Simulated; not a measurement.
# Pt6Ba2Li2, a composed functional: a self-consistent calculation at fixed positions

Program: an electronic-structure code (development build), plane waves with its own PAW datasets. The cell is a slab in vacuum. It was generated, and needn't be a real material.

## Input

Lengths are in Å, energies in eV and positions fractional. Keys for the starting density, mixing and convergence are left out.

```yaml
crystal:
  lattice:
    - [6.063741, 0.0, 0.0]
    - [0.368228, 8.908122, 0.0]
    - [0.0, 0.0, 14.372662]
  atoms:
    - { symbol: Pt, position: [0.394594, 0.818861, 0.177369] }
    - { symbol: Pt, position: [0.893306, 0.375524, 0.180171] }
    - { symbol: Pt, position: [0.413515, 0.357087, 0.17191] }
    - { symbol: Pt, position: [0.892834, 0.818431, 0.168976] }
    - { symbol: Ba, position: [0.650019, 0.605026, 0.060446] }
    - { symbol: Ba, position: [0.657877, 0.089775, 0.065338] }
    - { symbol: Li, position: [0.137841, 0.852272, 0.067273] }
    - { symbol: Li, position: [0.143596, 0.334557, 0.072247] }
    - { symbol: Pt, position: [0.142277, 0.09375, 0.082229] }
    - { symbol: Pt, position: [0.139458, 0.60501, 0.041065] }
kpoints:
  mp_grid: { grid: [3, 2, 1], shift: [0.5, 0.0, 0.0] }
magnetization:
  spin_polarized: false
scf:
  occupations: { method: fermi_dirac, width: 0.0364 }
  lower_state_search: "off"
hamiltonian:
  pseudopotentials: { kind: paw }
  xc: { exchange: rpw86, correlation: pbe }
basis:
  ecutwfc: 420
```

## Result

- Free energy: -88026.5567 eV per cell, -8802.6557 eV per atom (its zero depends on the PAW datasets)
- Energy extrapolated to zero smearing: -88026.5331 eV per cell
- Valence electrons: 134
- k-points at the start of the run: 4
- Spin: not polarised

Electrons near each atom are the smooth valence density's integral over a sphere (radii in Å: Pt 1.40, Ba 1.40, Li 1.40). The spheres may overlap, only waves up to 11 Å⁻¹ are summed, and the values aren't ionic charges.

| Atom | Electrons |
|---|---|
| Pt 1 | 16.75 |
| Pt 2 | 16.74 |
| Pt 3 | 16.75 |
| Pt 4 | 16.82 |
| Ba 5 | 7.51 |
| Ba 6 | 7.41 |
| Li 7 | 4.50 |
| Li 8 | 4.19 |
| Pt 9 | 16.91 |
| Pt 10 | 16.86 |

Long-wave Fourier components of the smooth valence density, as its integral over the cell times exp(-iG·r), in electrons:

| h k l | d, Å | Re | Im |
|---|---|---|---|
| 0 0 1 | 14.373 | 86.9 | -85.7 |
| 0 1 0 | 8.908 | -7.04 | 7.09 |
| 0 1 1 | 7.572 | -0.94 | 8.87 |
| 0 1 -1 | 7.572 | -6.23 | 1.71 |
| 0 0 2 | 7.186 | -0.89 | -91.2 |
| 1 0 0 | 6.059 | 13.9 | -14.9 |
| 0 1 2 | 5.593 | 3.11 | 2.40 |
| 0 1 -2 | 5.593 | -0.81 | 2.01 |
| 1 0 1 | 5.583 | 8.57 | -18.7 |
| 1 0 -1 | 5.583 | 17.8 | -9.83 |
| 1 1 0 | 5.109 | 0.51 | -0.30 |
| 1 -1 0 | 4.916 | -0.34 | -3.97 |
| 1 1 1 | 4.814 | -3.82 | 2.11 |
| 1 1 -1 | 4.814 | 4.49 | 2.82 |

This state isn't known to be the ground state.
